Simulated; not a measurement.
# Rb4P6Ge2, PBE with spin-orbit coupling: a self-consistent calculation at fixed positions

Program: an electronic-structure code (development build), plane waves with its own PAW datasets. The cell is a known structure type with other elements put in, at an estimated volume. It was generated, and needn't be a real material.

## Input

Lengths are in Å, energies in eV and positions fractional. Keys for the starting density, mixing and convergence are left out.

```yaml
crystal:
  lattice:
    - [0.0, 6.716905, 0.0]
    - [6.537518, -3.358453, 0.0]
    - [-1.224571, 3.358453, -7.756458]
  atoms:
    - { symbol: Rb, position: [0.8099, 0.4377, 0.8179] }
    - { symbol: Rb, position: [0.1901, 0.5623, 0.1821] }
    - { symbol: P, position: [0.1117, 0.8156, 0.5922] }
    - { symbol: P, position: [0.8883, 0.1844, 0.4078] }
    - { symbol: Ge, position: [0.1197, 0.054, 0.8146] }
    - { symbol: Ge, position: [0.8803, 0.946, 0.1854] }
    - { symbol: P, position: [0.2864, 0.0, 0.0] }
    - { symbol: P, position: [0.7136, 0.0, 0.0] }
    - { symbol: Rb, position: [0.586, 0.8029, 0.6309] }
    - { symbol: Rb, position: [0.414, 0.1971, 0.3691] }
    - { symbol: P, position: [0.2984, 0.372, 0.7752] }
    - { symbol: P, position: [0.7016, 0.628, 0.2248] }
kpoints:
  mp_grid: { grid: [3, 3, 3], shift: [0.0, 0.0, 0.5] }
magnetization:
  noncollinear: true
  spin_orbit: true
scf:
  occupations: { method: fermi_dirac }
hamiltonian:
  pseudopotentials: { kind: paw_fr }
  xc: pbe
basis:
  ecutwfc: 420
```

## Result

- Free energy: -26193.3858 eV per cell, -2182.7821 eV per atom (its zero depends on the PAW datasets)
- Energy extrapolated to zero smearing: -26193.1432 eV per cell
- Valence electrons: 94
- k-points at the start of the run: 27 (the crystal's symmetry wasn't imposed)
- Spin: spinor wavefunctions, with every site's spin moment under 0.01 μB

Electrons near each atom are the smooth valence density's integral over a sphere (radii in Å: Rb 1.40, P 1.39, Ge 1.40). The spheres may overlap, only waves up to 11 Å⁻¹ are summed, and the values aren't ionic charges.

| Atom | Electrons |
|---|---|
| Rb 1 | 7.48 |
| Rb 2 | 7.48 |
| P 3 | 4.42 |
| P 4 | 4.42 |
| Ge 5 | 13.41 |
| Ge 6 | 13.41 |
| P 7 | 4.26 |
| P 8 | 4.26 |
| Rb 9 | 7.51 |
| Rb 10 | 7.51 |
| P 11 | 4.45 |
| P 12 | 4.45 |

Long-wave Fourier components of the smooth valence density, as its integral over the cell times exp(-iG·r), in electrons:

| h k l | d, Å | Re | Im |
|---|---|---|---|
| 0 0 1 | 7.756 | 8.82 | 0.00 |
| 0 1 0 | 6.457 | 20.7 | 0.00 |
| 1 -1 1 | 5.702 | 13.0 | 0.00 |
| 1 0 0 | 5.702 | 13.0 | 0.00 |
| 1 -1 0 | 5.434 | 18.6 | 0.00 |
| 1 0 1 | 5.434 | 18.6 | 0.00 |
| 0 1 -1 | 5.394 | 0.51 | 0.00 |
| 0 1 1 | 4.621 | 8.81 | 0.00 |
| 1 -1 2 | 4.053 | 1.61 | 0.00 |
| 1 0 -1 | 4.053 | 1.61 | 0.00 |
| 0 0 2 | 3.878 | -20.6 | 0.00 |
| 1 0 2 | 3.773 | -3.69 | 0.00 |
| 1 -1 -1 | 3.773 | -3.69 | 0.00 |
| 1 -2 1 | 3.637 | 2.97 | 0.00 |

A later search on this cell and these settings reached a state 6.9 meV per atom lower, so the state above isn't the ground state.
